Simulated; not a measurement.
# O2S2La2Cu2, a composed functional: a self-consistent calculation at fixed positions

Program: an electronic-structure code (development build), plane waves with its own PAW datasets. The cell is strained, with displaced atoms. It was generated, and needn't be a real material.

## Input

Lengths are in Å, energies in eV and positions fractional. Keys for the starting density, mixing and convergence are left out.

```yaml
crystal:
  lattice:
    - [3.930831, -0.016943, -0.019856]
    - [-0.016943, 3.950406, 0.033567]
    - [-0.04232, 0.071544, 8.387478]
  atoms:
    - { symbol: O, position: [0.26995, 0.722109, 0.976715] }
    - { symbol: O, position: [0.778642, 0.24365, 0.011711] }
    - { symbol: S, position: [0.243416, 0.220228, 0.667301] }
    - { symbol: S, position: [0.754077, 0.773258, 0.326051] }
    - { symbol: La, position: [0.273893, 0.277379, 0.136918] }
    - { symbol: La, position: [0.732264, 0.744152, 0.860028] }
    - { symbol: Cu, position: [0.285385, 0.798517, 0.500136] }
    - { symbol: Cu, position: [0.729688, 0.216807, 0.496461] }
kpoints:
  mp_grid: { grid: [5, 5, 2], shift: [0.5, 0.5, 0.5] }
magnetization:
  spin_polarized: false
scf:
  occupations: { method: fermi_dirac }
  lower_state_search: "off"
hamiltonian:
  pseudopotentials: { kind: paw }
  xc:
    exchange: { pbe: { weight: 1.0, kappa: 0.582, mu: 0.1052 } }
    correlation: pbe
basis:
  ecutwfc: 420
```

## Result

- Free energy: -28286.9708 eV per cell, -3535.8714 eV per atom (its zero depends on the PAW datasets)
- Energy extrapolated to zero smearing: -28286.9708 eV per cell
- Valence electrons: 84
- k-points at the start of the run: 25
- Spin: not polarised

Electrons near each atom are the smooth valence density's integral over a sphere (radii in Å: O 0.95, S 1.32, La 1.40, Cu 1.40). The spheres may overlap, only waves up to 11 Å⁻¹ are summed, and the values aren't ionic charges.

| Atom | Electrons |
|---|---|
| O 1 | 5.80 |
| O 2 | 5.75 |
| S 3 | 5.43 |
| S 4 | 5.40 |
| La 5 | 8.46 |
| La 6 | 8.51 |
| Cu 7 | 18.73 |
| Cu 8 | 18.68 |

Long-wave Fourier components of the smooth valence density, as the integral over the cell of the density times exp(-iG·r), in electrons:

| h k l | d, Å | Re | Im |
|---|---|---|---|
| 0 0 1 | 8.386 | -17.9 | 0.05 |
| 0 0 2 | 4.193 | 36.6 | 1.23 |
| 0 1 0 | 3.950 | 7.53 | -0.37 |
| 1 0 0 | 3.931 | -6.63 | 0.28 |
| 0 1 1 | 3.597 | -13.5 | 0.80 |
| 1 0 -1 | 3.573 | 5.28 | -0.26 |
| 0 1 -1 | 3.550 | -6.28 | -0.08 |
| 1 0 1 | 3.546 | 4.17 | -0.09 |
| 0 1 2 | 2.900 | -6.41 | -0.60 |
| 1 0 -2 | 2.882 | 5.53 | 0.25 |
| 1 0 2 | 2.853 | -14.6 | -0.21 |
| 0 1 -2 | 2.851 | 18.8 | -1.14 |
| 1 -1 0 | 2.798 | -24.7 | 2.49 |
| 0 0 3 | 2.795 | -21.7 | 0.10 |

This state isn't known to be the ground state.
